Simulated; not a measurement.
# H4O4Pb4Br4, a composed functional: a self-consistent calculation at fixed positions

Program: an electronic-structure code (development build), plane waves with its own PAW datasets. The cell matches entry 1521754 of the Crystallography Open Database, at 1.008 times its volume per atom.

## Input

Lengths are in Å, energies in eV and positions fractional. Keys for the starting density, mixing and convergence are left out.

```yaml
crystal:
  lattice:
    - [7.408868, 0.0, 0.0]
    - [0.0, 4.09816, 0.0]
    - [0.0, 0.0, 10.045805]
  atoms:
    - { symbol: H, position: [0.2985, 0.25, 0.3863] }
    - { symbol: H, position: [0.2015, 0.75, 0.8863] }
    - { symbol: H, position: [0.7985, 0.25, 0.1137] }
    - { symbol: H, position: [0.7015, 0.75, 0.6137] }
    - { symbol: O, position: [0.379, 0.25, 0.4617] }
    - { symbol: O, position: [0.121, 0.75, 0.9617] }
    - { symbol: O, position: [0.879, 0.25, 0.0383] }
    - { symbol: O, position: [0.621, 0.75, 0.5383] }
    - { symbol: Pb, position: [0.1941, 0.25, 0.0832] }
    - { symbol: Pb, position: [0.3059, 0.75, 0.5832] }
    - { symbol: Pb, position: [0.6941, 0.25, 0.4168] }
    - { symbol: Pb, position: [0.8059, 0.75, 0.9168] }
    - { symbol: Br, position: [0.0536, 0.75, 0.32] }
    - { symbol: Br, position: [0.4464, 0.25, 0.82] }
    - { symbol: Br, position: [0.5536, 0.75, 0.18] }
    - { symbol: Br, position: [0.9464, 0.25, 0.68] }
kpoints:
  mp_grid: { grid: [3, 5, 2], shift: [0.0, 0.0, 0.5] }
magnetization:
  spin_polarized: false
scf:
  occupations: { method: fermi_dirac }
  lower_state_search: "off"
hamiltonian:
  pseudopotentials: { kind: paw }
  xc: { exchange: { slater: 0.79, rpbe: 0.21 }, correlation: lyp }
basis:
  ecutwfc: 420
```

## Result

- Free energy: -59317.0856 eV per cell, -3707.3179 eV per atom (its zero depends on the PAW datasets)
- Energy extrapolated to zero smearing: -59317.0856 eV per cell
- Valence electrons: 112
- k-points at the start of the run: 6
- Spin: not polarised

Electrons near each atom are the smooth valence density's integral over a sphere (radii in Å: H 0.66, O 0.95, Pb 1.40, Br 1.40). The spheres may overlap, only waves up to 11 Å⁻¹ are summed, and the values aren't ionic charges.

| Atom | Electrons |
|---|---|
| H 1 | 1.05 |
| H 2 | 1.05 |
| H 3 | 1.05 |
| H 4 | 1.05 |
| O 5 | 5.78 |
| O 6 | 5.78 |
| O 7 | 5.78 |
| O 8 | 5.78 |
| Pb 9 | 11.82 |
| Pb 10 | 11.82 |
| Pb 11 | 11.82 |
| Pb 12 | 11.82 |
| Br 13 | 6.00 |
| Br 14 | 6.00 |
| Br 15 | 6.00 |
| Br 16 | 6.00 |

Long-wave Fourier components of the smooth valence density, as its integral over the cell times exp(-iG·r), in electrons:

| h k l | d, Å | Re | Im |
|---|---|---|---|
| 1 0 1 | 5.963 | 21.1 | 0.00 |
| 1 0 -1 | 5.963 | 21.1 | 0.00 |
| 0 0 2 | 5.023 | 28.1 | 0.00 |
| 1 0 2 | 4.157 | -17.8 | 0.00 |
| 1 0 -2 | 4.157 | 17.8 | 0.00 |
| 0 1 1 | 3.795 | -9.87 | 0.00 |
| 0 1 -1 | 3.795 | 9.87 | 0.00 |
| 2 0 0 | 3.704 | -16.0 | 0.00 |
| 2 0 1 | 3.476 | -13.6 | 0.00 |
| 2 0 -1 | 3.476 | 13.6 | 0.00 |
| 1 1 1 | 3.377 | -14.5 | 0.00 |
| 1 1 -1 | 3.377 | -14.5 | 0.00 |
| 1 -1 1 | 3.377 | 14.5 | 0.00 |
| 1 -1 -1 | 3.377 | 14.5 | 0.00 |

This state isn't known to be the ground state.
